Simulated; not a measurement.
# Al4F20Mn4Sb, a composed functional +U: a self-consistent calculation at fixed positions

Program: an electronic-structure code (development build), plane waves with its own PAW datasets. The cell is a crystal's, with a point defect. It was generated, and needn't be a real material.

## Input

Lengths are in Å, energies in eV and positions fractional. Keys for the starting density, mixing and convergence are left out.

```yaml
crystal:
  lattice:
    - [-9.8048, -0.004534, -0.00128]
    - [0.000961, -0.001857, 7.361856]
    - [0.002581, 5.056953, 1.839187]
  atoms:
    - { symbol: Al, position: [0.75013, 0.408465, 0.404322] }
    - { symbol: Al, position: [0.753405, 0.902296, 0.422991] }
    - { symbol: Al, position: [0.243464, 0.104723, 0.596997] }
    - { symbol: Al, position: [0.244961, 0.610399, 0.597482] }
    - { symbol: F, position: [0.884649, 0.356459, 0.662124] }
    - { symbol: F, position: [0.882797, 0.851972, 0.66424] }
    - { symbol: F, position: [0.114552, 0.19345, 0.347193] }
    - { symbol: F, position: [0.111286, 0.69248, 0.347507] }
    - { symbol: F, position: [0.614749, 0.356196, 0.651845] }
    - { symbol: F, position: [0.616565, 0.861311, 0.657397] }
    - { symbol: F, position: [0.383138, 0.190458, 0.344868] }
    - { symbol: F, position: [0.386682, 0.683199, 0.348908] }
    - { symbol: F, position: [0.751503, 0.130308, 0.389904] }
    - { symbol: F, position: [0.752051, 0.636118, 0.389305] }
    - { symbol: F, position: [0.253994, 0.339024, 0.610693] }
    - { symbol: F, position: [0.253172, 0.829618, 0.617368] }
    - { symbol: F, position: [0.889685, 0.46563, 0.131929] }
    - { symbol: F, position: [0.885233, 0.975991, 0.120106] }
    - { symbol: F, position: [0.118263, 0.024996, 0.87843] }
    - { symbol: F, position: [0.109841, 0.536847, 0.865921] }
    - { symbol: F, position: [0.610594, 0.469447, 0.118009] }
    - { symbol: F, position: [0.615371, 0.972065, 0.112844] }
    - { symbol: F, position: [0.389024, 0.029657, 0.869526] }
    - { symbol: F, position: [0.384485, 0.528673, 0.870368] }
    - { symbol: Mn, position: [0.99865, 0.246006, 0.00879], spin: 4.5 }
    - { symbol: Mn, position: [0.001628, 0.744423, 0.000846], spin: -4.5 }
    - { symbol: Mn, position: [0.507994, 0.249942, 0.988777], spin: 4.5 }
    - { symbol: Mn, position: [0.50125, 0.746433, 0.999041], spin: -4.5 }
    - { symbol: Sb, position: [0.057271, 0.905681, 0.398279] }
kpoints:
  mp_grid: { grid: [2, 3, 4], shift: [0.5, 0.5, 0.0] }
magnetization:
  spin_polarized: true
scf:
  occupations: { method: fermi_dirac }
hamiltonian:
  pseudopotentials: { kind: paw }
  xc: { exchange: r2scan, correlation: pbesol }
  hubbard:
    projectors: all-electron-ortho-atomic
    sites: [{ species: Mn, l: d, u_eff: 2.37 }]
total_charge: 1
basis:
  ecutwfc: 500
```

## Result

- Free energy: -40565.3179 eV per cell, -1398.8041 eV per atom (its zero depends on the PAW datasets)
- Energy extrapolated to zero smearing: -40565.3058 eV per cell
- Valence electrons: 226
- k-points at the start of the run: 12
- Spin: collinear

Electrons near each atom are the smooth valence density's integral over a sphere (radii in Å: Al 1.40, F 0.96, Mn 1.40, Sb 1.40). The spheres may overlap, only waves up to 11 Å⁻¹ are summed, and the values aren't ionic charges. The spin moments are the program's own, from other spheres that don't overlap.

| Atom | Electrons | Spin moment, μB |
|---|---|---|
| Al 1 | 3.92 | 0.00 |
| Al 2 | 4.34 | 0.00 |
| Al 3 | 3.79 | 0.00 |
| Al 4 | 4.15 | 0.00 |
| F 5 | 6.79 | 0.02 |
| F 6 | 6.87 | -0.04 |
| F 7 | 6.87 | 0.01 |
| F 8 | 6.99 | -0.02 |
| F 9 | 6.81 | 0.02 |
| F 10 | 6.81 | -0.02 |
| F 11 | 6.77 | 0.01 |
| F 12 | 6.78 | -0.02 |
| F 13 | 6.87 | 0.00 |
| F 14 | 6.86 | 0.00 |
| F 15 | 6.84 | 0.00 |
| F 16 | 6.90 | 0.01 |
| F 17 | 6.78 | 0.00 |
| F 18 | 6.81 | 0.02 |
| F 19 | 6.80 | 0.00 |
| F 20 | 6.79 | -0.01 |
| F 21 | 6.77 | 0.00 |
| F 22 | 6.76 | 0.00 |
| F 23 | 6.77 | 0.00 |
| F 24 | 6.78 | 0.00 |
| Mn 25 | 13.94 | 4.16 |
| Mn 26 | 13.98 | -4.12 |
| Mn 27 | 13.79 | 4.19 |
| Mn 28 | 13.77 | -4.27 |
| Sb 29 | 13.99 | -0.01 |

Long-wave Fourier components of the smooth valence density, as its integral over the cell times exp(-iG·r), in electrons:

| h k l | d, Å | Re | Im |
|---|---|---|---|
| 1 0 0 | 9.805 | 13.0 | -3.93 |
| 0 1 0 | 6.919 | 10.2 | 7.35 |
| 1 1 0 | 5.653 | 13.0 | 4.09 |
| 1 -1 0 | 5.653 | 6.24 | -9.81 |
| 0 0 1 | 5.057 | 24.5 | -4.75 |
| 0 1 1 | 4.971 | -4.21 | -10.8 |
| 2 0 0 | 4.902 | 42.3 | -8.46 |
| 1 0 -1 | 4.496 | -20.0 | 12.9 |
| 1 0 1 | 4.493 | 3.55 | -4.03 |
| 1 -1 -1 | 4.436 | -2.34 | 12.3 |
| 1 1 1 | 4.432 | -8.14 | -9.08 |
| 2 1 0 | 4.000 | 9.33 | -2.47 |
| 2 -1 0 | 4.000 | 1.17 | -11.4 |
| 0 1 -1 | 3.546 | -7.57 | 0.36 |

This state isn't known to be the ground state.
